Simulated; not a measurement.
# Rb3Cl6Sc, Hartree-Fock: a self-consistent calculation at fixed positions

Program: an electronic-structure code (development build), plane waves with its own PAW datasets. The cell is strained, with displaced atoms. It was generated, and needn't be a real material.

## Input

Lengths are in Å, energies in eV and positions fractional. Keys for the starting density, mixing and convergence are left out.

```yaml
crystal:
  lattice:
    - [0.003867, 5.206332, 5.296173]
    - [5.338937, -0.044597, 5.344637]
    - [5.320501, 5.236358, -0.02616]
  atoms:
    - { symbol: Rb, position: [0.247114, 0.239446, 0.27579] }
    - { symbol: Rb, position: [0.745437, 0.764809, 0.760485] }
    - { symbol: Rb, position: [0.479022, 0.471763, 0.516336] }
    - { symbol: Cl, position: [0.197109, 0.806992, 0.752696] }
    - { symbol: Cl, position: [0.773214, 0.213469, 0.793534] }
    - { symbol: Cl, position: [0.780036, 0.21467, 0.178894] }
    - { symbol: Cl, position: [0.215281, 0.738515, 0.260515] }
    - { symbol: Cl, position: [0.79807, 0.813945, 0.219881] }
    - { symbol: Cl, position: [0.266099, 0.23387, 0.779289] }
    - { symbol: Sc, position: [0.007864, 0.045629, 0.950288] }
kpoints:
  mp_grid: { grid: [2, 2, 2], shift: [0, 0, 0] }
magnetization:
  spin_polarized: false
scf:
  occupations: { method: fermi_dirac, width: 0.0205 }
hamiltonian:
  pseudopotentials: { kind: paw }
  xc: hf
basis:
  ecutwfc: 420
```

## Result

The hybrid ran on the mesh above. Its free energy and density were then corrected to a 3×3×3 mesh, by adding the change that a PBE run showed between the two meshes.

- Free energy: -18204.5164 eV per cell, -1820.4516 eV per atom (its zero depends on the PAW datasets)
- Valence electrons: 80
- k-points at the start of the run: 8
- Spin: not polarised

Electrons near each atom are the smooth valence density's integral over a sphere (radii in Å: Rb 1.40, Cl 1.28, Sc 1.40). The spheres may overlap, only waves up to 11 Å⁻¹ are summed, and the values aren't ionic charges.

| Atom | Electrons |
|---|---|
| Rb 1 | 7.42 |
| Rb 2 | 7.42 |
| Rb 3 | 7.64 |
| Cl 4 | 6.37 |
| Cl 5 | 6.51 |
| Cl 6 | 6.47 |
| Cl 7 | 6.32 |
| Cl 8 | 6.37 |
| Cl 9 | 6.43 |
| Sc 10 | 10.14 |

Long-wave Fourier components of the smooth valence density, as its integral over the cell times exp(-iG·r), in electrons:

| h k l | d, Å | Re | Im |
|---|---|---|---|
| 0 1 0 | 6.164 | 10.2 | -4.14 |
| 0 0 1 | 6.136 | 7.04 | 3.76 |
| 1 1 1 | 6.095 | 9.10 | -1.59 |
| 1 0 0 | 6.089 | 8.39 | -1.34 |
| 1 1 0 | 5.333 | 14.0 | 4.99 |
| 0 1 1 | 5.328 | 15.3 | -0.97 |
| 1 0 1 | 5.243 | 13.1 | 6.11 |
| 1 2 1 | 3.777 | 16.0 | 3.02 |
| 0 1 -1 | 3.765 | 13.3 | -5.81 |
| 1 0 -1 | 3.761 | 14.6 | 5.01 |
| 1 -1 0 | 3.742 | 15.2 | 1.34 |
| 1 1 2 | 3.732 | 15.0 | -4.86 |
| 2 1 1 | 3.713 | 15.2 | 7.22 |
| 1 2 0 | 3.228 | -1.85 | -4.06 |

This state isn't known to be the ground state.
